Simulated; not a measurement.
# B2O6Li2Cd2, PBE: a self-consistent calculation at fixed positions

Program: an electronic-structure code (development build), plane waves with its own PAW datasets. The cell is strained, with displaced atoms. It was generated, and needn't be a real material.

## Input

Lengths are in Å, energies in eV and positions fractional. Keys for the starting density, mixing and convergence are left out.

```yaml
crystal:
  lattice:
    - [1.947985, 3.903413, 2.499721]
    - [5.933023, 0.009185, 0.032491]
    - [-0.059746, 0.1438, -5.006784]
  atoms:
    - { symbol: B, position: [0.191517, 0.744164, 0.933058] }
    - { symbol: B, position: [0.811538, 0.263415, 0.067756] }
    - { symbol: O, position: [0.373288, 0.820962, 0.855211] }
    - { symbol: O, position: [0.632335, 0.191428, 0.139556] }
    - { symbol: O, position: [0.278592, 0.698994, 0.227275] }
    - { symbol: O, position: [0.730415, 0.307267, 0.762662] }
    - { symbol: Li, position: [0.424711, 0.323642, 0.360895] }
    - { symbol: Li, position: [0.570815, 0.670876, 0.621657] }
    - { symbol: Cd, position: [0.158471, 0.23147, 0.740616] }
    - { symbol: Cd, position: [0.829852, 0.765184, 0.245762] }
    - { symbol: O, position: [0.037957, 0.324271, 0.285198] }
    - { symbol: O, position: [0.958601, 0.677706, 0.722173] }
kpoints:
  mp_grid: { grid: [5, 4, 4], shift: [0.0, 0.5, 0.5] }
magnetization:
  spin_polarized: false
scf:
  occupations: { method: fermi_dirac }
  lower_state_search: "off"
hamiltonian:
  pseudopotentials: { kind: paw }
  xc: pbe
basis:
  ecutwfc: 420
```

## Result

- Free energy: -20642.0381 eV per cell, -1720.1698 eV per atom (its zero depends on the PAW datasets)
- Energy extrapolated to zero smearing: -20642.0381 eV per cell
- Valence electrons: 88
- k-points at the start of the run: 40
- Spin: not polarised

Electrons near each atom are the smooth valence density's integral over a sphere (radii in Å: B 1.15, O 0.95, Li 1.40, Cd 1.40). The spheres may overlap, only waves up to 11 Å⁻¹ are summed, and the values aren't ionic charges.

| Atom | Electrons |
|---|---|
| B 1 | 5.83 |
| B 2 | 5.90 |
| O 3 | 5.94 |
| O 4 | 5.96 |
| O 5 | 5.96 |
| O 6 | 5.92 |
| Li 7 | 4.44 |
| Li 8 | 4.63 |
| Cd 9 | 19.01 |
| Cd 10 | 18.91 |
| O 11 | 5.98 |
| O 12 | 5.93 |

Long-wave Fourier components of the smooth valence density, as its integral over the cell times exp(-iG·r), in electrons:

| h k l | d, Å | Re | Im |
|---|---|---|---|
| 0 1 0 | 5.337 | -3.18 | -0.07 |
| 0 0 1 | 4.298 | 5.44 | 0.01 |
| 1 1 0 | 4.176 | -14.5 | -2.07 |
| 1 0 -1 | 4.174 | -23.4 | -0.24 |
| 1 0 0 | 3.970 | 14.7 | 0.81 |
| 1 1 -1 | 3.788 | -14.7 | 0.58 |
| 0 1 1 | 3.756 | 23.7 | 1.99 |
| 0 1 -1 | 3.048 | -13.8 | 0.82 |
| 1 -1 -1 | 2.945 | -8.32 | -0.35 |
| 1 2 0 | 2.869 | -14.6 | -1.34 |
| 1 -1 0 | 2.675 | 6.47 | 0.43 |
| 0 2 0 | 2.669 | -45.6 | 0.28 |
| 1 2 -1 | 2.564 | 7.79 | 0.31 |
| 1 1 1 | 2.554 | 23.4 | 1.23 |

This state isn't known to be the ground state.
